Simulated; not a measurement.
# Mg6Au2, r2SCAN: a self-consistent calculation at fixed positions

Program: an electronic-structure code (development build), plane waves with its own PAW datasets. The cell matches entry 1510237 of the Crystallography Open Database, at 0.988 times its volume per atom.

## Input

Lengths are in Å, energies in eV and positions fractional. Keys for the starting density, mixing and convergence are left out.

```yaml
crystal:
  lattice:
    - [4.621726, 0.0, 0.0]
    - [-2.310863, 4.002534, 0.0]
    - [0.0, 0.0, 8.426681]
  atoms:
    - { symbol: Mg, position: [0.3333, 0.6667, 0.583] }
    - { symbol: Mg, position: [0.6666, 0.3333, 0.083] }
    - { symbol: Mg, position: [0.3333, 0.6667, 0.917] }
    - { symbol: Mg, position: [0.6667, 0.3334, 0.417] }
    - { symbol: Au, position: [0.0, 0.0, 0.25] }
    - { symbol: Au, position: [0.0, 0.0, 0.75] }
    - { symbol: Mg, position: [0.3333, 0.6667, 0.25] }
    - { symbol: Mg, position: [0.6666, 0.3333, 0.75] }
kpoints:
  mp_grid: { grid: [5, 5, 2], shift: [0.0, 0.0, 0.0] }
magnetization:
  spin_polarized: false
scf:
  occupations: { method: fermi_dirac }
  lower_state_search: "off"
hamiltonian:
  pseudopotentials: { kind: paw }
  xc: r2scan
basis:
  ecutwfc: 500
```

## Result

- Free energy: -37886.4449 eV per cell, -4735.8056 eV per atom (its zero depends on the PAW datasets)
- Energy extrapolated to zero smearing: -37886.4032 eV per cell
- Valence electrons: 98
- k-points at the start of the run: 26
- Spin: not polarised

Electrons near each atom are the smooth valence density's integral over a sphere (radii in Å: Mg 1.40, Au 1.40). The spheres may overlap, only waves up to 11 Å⁻¹ are summed, and the values aren't ionic charges.

| Atom | Electrons |
|---|---|
| Mg 1 | 8.96 |
| Mg 2 | 8.96 |
| Mg 3 | 8.96 |
| Mg 4 | 8.96 |
| Au 5 | 17.91 |
| Au 6 | 17.91 |
| Mg 7 | 9.23 |
| Mg 8 | 9.23 |

Long-wave Fourier components of the smooth valence density, as its integral over the cell times exp(-iG·r), in electrons:

| h k l | d, Å | Re | Im |
|---|---|---|---|
| 0 0 2 | 4.213 | -29.5 | 0.00 |
| 0 1 0 | 4.003 | 4.96 | 0.00 |
| 1 0 0 | 4.003 | 4.95 | -0.01 |
| 1 -1 0 | 4.003 | 4.95 | -0.01 |
| 0 1 1 | 3.615 | 0.12 | 0.00 |
| 0 1 -1 | 3.615 | -0.11 | 0.00 |
| 1 0 1 | 3.615 | -0.11 | 0.00 |
| 1 0 -1 | 3.615 | 0.11 | 0.00 |
| 1 -1 1 | 3.615 | 0.11 | 0.00 |
| 1 -1 -1 | 3.615 | -0.11 | 0.00 |
| 0 1 2 | 2.902 | -22.7 | 0.00 |
| 0 1 -2 | 2.902 | -22.7 | 0.00 |
| 1 0 2 | 2.902 | -22.7 | 0.00 |
| 1 0 -2 | 2.902 | -22.7 | 0.00 |

This state isn't known to be the ground state.
